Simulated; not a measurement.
# Li4In4S8, PBE: a self-consistent calculation at fixed positions

Program: an electronic-structure code (development build), plane waves with its own PAW datasets. The cell is strained, with displaced atoms. It was generated, and needn't be a real material.

## Input

Lengths are in Å, energies in eV and positions fractional. Keys for the starting density, mixing and convergence are left out.

```yaml
crystal:
  lattice:
    - [6.276934, 0.075413, -0.064673]
    - [0.080224, 6.723254, 0.106079]
    - [-0.080416, 0.123993, 7.899578]
  atoms:
    - { symbol: Li, position: [0.566221, 0.097494, 0.392614] }
    - { symbol: Li, position: [0.557953, 0.583332, 0.125876] }
    - { symbol: Li, position: [0.066936, 0.912182, 0.620131] }
    - { symbol: Li, position: [0.0693, 0.404698, 0.888295] }
    - { symbol: In, position: [0.056651, 0.40992, 0.369406] }
    - { symbol: In, position: [0.066793, 0.9224, 0.130726] }
    - { symbol: In, position: [0.567021, 0.583966, 0.63508] }
    - { symbol: In, position: [0.555213, 0.08006, 0.884233] }
    - { symbol: S, position: [0.198239, 0.589541, 0.122353] }
    - { symbol: S, position: [0.174025, 0.073446, 0.373345] }
    - { symbol: S, position: [0.687916, 0.41712, 0.883262] }
    - { symbol: S, position: [0.689833, 0.918766, 0.628322] }
    - { symbol: S, position: [0.674215, 0.419522, 0.369453] }
    - { symbol: S, position: [0.675206, 0.914132, 0.127929] }
    - { symbol: S, position: [0.191383, 0.587874, 0.620159] }
    - { symbol: S, position: [0.173564, 0.073991, 0.876205] }
kpoints:
  mp_grid: { grid: [3, 3, 3], shift: [0.0, 0.5, 0.0] }
magnetization:
  spin_polarized: false
scf:
  occupations: { method: methfessel_paxton, width: 0.1245 }
  lower_state_search: "off"
hamiltonian:
  pseudopotentials: { kind: paw }
  xc: pbe
basis:
  ecutwfc: 420
```

## Result

- Free energy: -30440.4261 eV per cell, -1902.5266 eV per atom (its zero depends on the PAW datasets)
- Energy extrapolated to zero smearing: -30440.4261 eV per cell
- Valence electrons: 112
- k-points at the start of the run: 14
- Spin: not polarised

Electrons near each atom are the smooth valence density's integral over a sphere (radii in Å: Li 1.40, In 1.40, S 1.32). The spheres may overlap, only waves up to 11 Å⁻¹ are summed, and the values aren't ionic charges.

| Atom | Electrons |
|---|---|
| Li 1 | 3.01 |
| Li 2 | 3.18 |
| Li 3 | 3.09 |
| Li 4 | 2.96 |
| In 5 | 11.64 |
| In 6 | 11.78 |
| In 7 | 11.71 |
| In 8 | 11.71 |
| S 9 | 5.47 |
| S 10 | 5.54 |
| S 11 | 5.48 |
| S 12 | 5.45 |
| S 13 | 5.45 |
| S 14 | 5.48 |
| S 15 | 5.45 |
| S 16 | 5.50 |

Long-wave Fourier components of the smooth valence density, as the integral over the cell of the density times exp(-iG·r), in electrons:

| h k l | d, Å | Re | Im |
|---|---|---|---|
| 0 0 1 | 7.895 | 1.24 | -1.02 |
| 0 1 0 | 6.719 | 0.93 | 0.18 |
| 1 0 0 | 6.275 | -0.42 | -0.34 |
| 0 1 1 | 5.199 | 17.7 | -0.55 |
| 0 1 -1 | 5.038 | 19.7 | 0.07 |
| 1 0 -1 | 4.963 | 7.51 | 20.1 |
| 1 0 1 | 4.863 | -9.87 | -21.1 |
| 1 1 0 | 4.643 | 1.68 | -2.07 |
| 1 -1 0 | 4.531 | 0.67 | -0.11 |
| 1 1 1 | 4.013 | 2.62 | 7.49 |
| 1 -1 -1 | 3.994 | -4.08 | -9.09 |
| 1 1 -1 | 3.991 | 3.13 | 8.69 |
| 0 0 2 | 3.948 | -0.29 | -0.07 |
| 1 -1 1 | 3.869 | -3.82 | -7.86 |

This state isn't known to be the ground state.
